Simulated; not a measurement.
# DyV2O8K3, r2SCAN: a self-consistent calculation at fixed positions

Program: an electronic-structure code (development build), plane waves with its own PAW datasets. The cell is strained, with displaced atoms. It was generated, and needn't be a real material.

## Input

Lengths are in Å, energies in eV and positions fractional. Keys for the starting density, mixing and convergence are left out.

```yaml
crystal:
  lattice:
    - [5.91418207, 0.05160066, 0.09401519]
    - [-2.91240351, 5.08123607, -0.03290176]
    - [0.12114635, 0.02098844, 7.69947337]
  atoms:
    - { symbol: Dy, position: [0.99633165, 0.99505836, 0.49465773] }
    - { symbol: V, position: [0.66200664, 0.33923695, 0.75562079] }
    - { symbol: V, position: [0.33794195, 0.65917604, 0.25390737] }
    - { symbol: O, position: [0.66589638, 0.33459324, 0.95366307] }
    - { symbol: O, position: [0.33530687, 0.66228006, 0.03188285] }
    - { symbol: O, position: [0.34517782, 0.1706917, 0.67898291] }
    - { symbol: O, position: [0.82824883, 0.18318663, 0.68134084] }
    - { symbol: O, position: [0.82872186, 0.64436489, 0.67399354] }
    - { symbol: O, position: [0.17450229, 0.34824613, 0.32518004] }
    - { symbol: O, position: [0.17546319, 0.82396747, 0.32463256] }
    - { symbol: O, position: [0.65514458, 0.82488348, 0.3234544] }
    - { symbol: K, position: [0.65699895, 0.33106371, 0.28818941] }
    - { symbol: K, position: [0.34343439, 0.6681373, 0.70660709] }
    - { symbol: K, position: [0.99889548, 0.00296286, 0.00072808] }
kpoints:
  mp_grid: { grid: [4, 4, 3], shift: [0.5, 0.5, 0.5] }
magnetization:
  spin_polarized: false
scf:
  occupations: { method: cold, width: 0.0345 }
hamiltonian:
  pseudopotentials: { kind: paw }
  xc: r2scan
basis:
  ecutwfc: 500
```

## Result

- Free energy: -25640.2739 eV per cell, -1831.4481 eV per atom (its zero depends on the PAW datasets)
- Energy extrapolated to zero smearing: -25640.2685 eV per cell
- Valence electrons: 121
- k-points at the start of the run: 24
- Spin: not polarised

Electrons near each atom are the smooth valence density's integral over a sphere (radii in Å: Dy 1.40, V 1.40, O 0.95, K 1.40). The spheres may overlap, only waves up to 11 Å⁻¹ are summed, and the values aren't ionic charges.

| Atom | Electrons |
|---|---|
| Dy 1 | 17.93 |
| V 2 | 15.61 |
| V 3 | 14.79 |
| O 4 | 5.91 |
| O 5 | 5.67 |
| O 6 | 5.73 |
| O 7 | 5.76 |
| O 8 | 5.80 |
| O 9 | 5.80 |
| O 10 | 5.76 |
| O 11 | 5.76 |
| K 12 | 7.85 |
| K 13 | 7.86 |
| K 14 | 7.79 |

Long-wave Fourier components of the smooth valence density, as its integral over the cell times exp(-iG·r), in electrons:

| h k l | d, Å | Re | Im |
|---|---|---|---|
| 0 0 1 | 7.697 | -18.3 | 0.03 |
| 1 0 0 | 5.155 | 2.87 | 0.33 |
| 0 1 0 | 5.106 | 2.69 | 0.05 |
| 1 -1 0 | 5.078 | 5.65 | -0.13 |
| 1 0 1 | 4.344 | -31.9 | -0.20 |
| 1 -1 1 | 4.287 | 4.53 | -1.33 |
| 0 1 1 | 4.265 | 3.83 | -2.21 |
| 0 1 -1 | 4.245 | -31.5 | -0.48 |
| 1 0 -1 | 4.225 | 3.54 | 0.93 |
| 1 -1 -1 | 4.191 | -31.9 | 1.36 |
| 0 0 2 | 3.848 | -18.6 | 2.74 |
| 1 0 2 | 3.129 | 24.6 | -0.18 |
| 1 -1 2 | 3.104 | 25.0 | 0.92 |
| 0 1 2 | 3.081 | 26.4 | 1.72 |

This state isn't known to be the ground state.
